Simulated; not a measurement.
# Al4I2La4, PBE: a self-consistent calculation at fixed positions

Program: an electronic-structure code (development build), plane waves with its own PAW datasets. The cell is strained, with displaced atoms. It was generated, and needn't be a real material.

## Input

Lengths are in Å, energies in eV and positions fractional. Keys for the starting density, mixing and convergence are left out.

```yaml
crystal:
  lattice:
    - [4.525164, -0.000438, -0.079403]
    - [-2.262962, 3.775916, 0.014996]
    - [-0.319752, -0.114881, 17.395843]
  atoms:
    - { symbol: Al, position: [0.655604, 0.301529, 0.999207] }
    - { symbol: Al, position: [0.350124, 0.656185, 0.515997] }
    - { symbol: Al, position: [0.585502, 0.309842, 0.473877] }
    - { symbol: Al, position: [0.275454, 0.630722, 0.994608] }
    - { symbol: I, position: [0.369869, 0.665558, 0.264074] }
    - { symbol: I, position: [0.601692, 0.263141, 0.748702] }
    - { symbol: La, position: [0.985652, 0.993831, 0.121943] }
    - { symbol: La, position: [0.996299, 0.056174, 0.611732] }
    - { symbol: La, position: [0.996077, 0.998376, 0.38896] }
    - { symbol: La, position: [0.018387, 0.938935, 0.879838] }
kpoints:
  mp_grid: { grid: [5, 5, 1], shift: [0.5, 0.5, 0.0] }
magnetization:
  spin_polarized: false
scf:
  occupations: { method: gaussian, width: 0.1266 }
  lower_state_search: "off"
hamiltonian:
  pseudopotentials: { kind: paw }
  xc: pbe
basis:
  ecutwfc: 420
```

## Result

- Free energy: -42182.2871 eV per cell, -4218.2287 eV per atom (its zero depends on the PAW datasets)
- Energy extrapolated to zero smearing: -42182.2647 eV per cell
- Valence electrons: 90
- k-points at the start of the run: 13
- Spin: not polarised

Electrons near each atom are the smooth valence density's integral over a sphere (radii in Å: Al 1.40, I 1.40, La 1.40). The spheres may overlap, only waves up to 11 Å⁻¹ are summed, and the values aren't ionic charges.

| Atom | Electrons |
|---|---|
| Al 1 | 2.22 |
| Al 2 | 2.29 |
| Al 3 | 2.33 |
| Al 4 | 2.24 |
| I 5 | 15.13 |
| I 6 | 15.14 |
| La 7 | 8.16 |
| La 8 | 8.25 |
| La 9 | 8.31 |
| La 10 | 8.23 |

Long-wave Fourier components of the smooth valence density, as the integral over the cell of the density times exp(-iG·r), in electrons:

| h k l | d, Å | Re | Im |
|---|---|---|---|
| 0 0 1 | 17.386 | -2.42 | -0.06 |
| 0 0 2 | 8.693 | -16.9 | 3.04 |
| 0 0 3 | 5.795 | 2.10 | -0.50 |
| 0 0 4 | 4.347 | 5.24 | -3.17 |
| 1 -1 0 | 3.881 | 9.86 | 1.02 |
| 1 0 0 | 3.879 | 2.01 | -2.09 |
| 1 0 -1 | 3.817 | 16.0 | 2.00 |
| 1 -1 -1 | 3.807 | -23.4 | -0.57 |
| 0 1 0 | 3.776 | 12.1 | -1.56 |
| 1 -1 1 | 3.769 | 20.7 | -8.00 |
| 1 0 1 | 3.756 | -13.6 | -0.81 |
| 0 1 -1 | 3.700 | -21.7 | -2.39 |
| 0 1 1 | 3.679 | 21.5 | 6.54 |
| 1 0 -2 | 3.593 | 15.1 | 2.35 |

This state isn't known to be the ground state.
